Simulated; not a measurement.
# GaMn3Ni, revPBE with spin-orbit coupling: a self-consistent calculation at fixed positions

Program: an electronic-structure code (development build), plane waves with its own PAW datasets. The cell is a known structure type with other elements put in, at an estimated volume. It was generated, and needn't be a real material.

## Input

Lengths are in Å, energies in eV and positions fractional. Keys for the starting density, mixing and convergence are left out.

```yaml
crystal:
  lattice:
    - [4.008687, 0.0, 0.0]
    - [0.0, 4.008687, 0.0]
    - [0.0, 0.0, 4.008687]
  atoms:
    - { symbol: Ga, position: [0.0, 0.0, 0.0] }
    - { symbol: Mn, position: [0.0, 0.5, 0.5] }
    - { symbol: Mn, position: [0.5, 0.0, 0.5] }
    - { symbol: Mn, position: [0.5, 0.5, 0.0] }
    - { symbol: Ni, position: [0.5, 0.5, 0.5] }
kpoints:
  mp_grid: { grid: [5, 5, 5], shift: [0.5, 0.5, 0.5] }
magnetization:
  noncollinear: true
  spin_orbit: true
scf:
  occupations: { method: gaussian, width: 0.0585 }
hamiltonian:
  pseudopotentials: { kind: paw_fr }
  xc: revpbe
basis:
  ecutwfc: 420
```

## Result

- Free energy: -21329.9850 eV per cell, -4265.9970 eV per atom (its zero depends on the PAW datasets)
- Energy extrapolated to zero smearing: -21329.9786 eV per cell
- Valence electrons: 76
- k-points at the start of the run: 10
- Spin: spinor wavefunctions, with every site's spin moment under 0.01 μB

Electrons near each atom are the smooth valence density's integral over a sphere (radii in Å: Ga 1.40, Mn 1.40, Ni 1.38). The spheres may overlap, only waves up to 11 Å⁻¹ are summed, and the values aren't ionic charges.

| Atom | Electrons |
|---|---|
| Ga 1 | 11.87 |
| Mn 2 | 15.24 |
| Mn 3 | 15.24 |
| Mn 4 | 15.24 |
| Ni 5 | 20.07 |

Long-wave Fourier components of the smooth valence density, as its integral over the cell times exp(-iG·r), in electrons:

| h k l | d, Å | Re | Im |
|---|---|---|---|
| 0 0 1 | 4.009 | -16.9 | 0.00 |
| 0 1 0 | 4.009 | -16.9 | 0.00 |
| 1 0 0 | 4.009 | -16.9 | 0.00 |
| 0 1 1 | 2.835 | 11.9 | 0.00 |
| 0 1 -1 | 2.835 | 11.9 | 0.00 |
| 1 0 1 | 2.835 | 11.9 | 0.00 |
| 1 0 -1 | 2.835 | 11.9 | 0.00 |
| 1 1 0 | 2.835 | 11.9 | 0.00 |
| 1 -1 0 | 2.835 | 11.9 | 0.00 |
| 1 1 1 | 2.314 | 21.7 | 0.00 |
| 1 1 -1 | 2.314 | 21.7 | 0.00 |
| 1 -1 1 | 2.314 | 21.7 | 0.00 |
| 1 -1 -1 | 2.314 | 21.7 | 0.00 |
| 0 0 2 | 2.004 | 39.8 | 0.00 |

A later search on this cell and these settings reached a state 335 meV per atom lower, so the state above isn't the ground state.
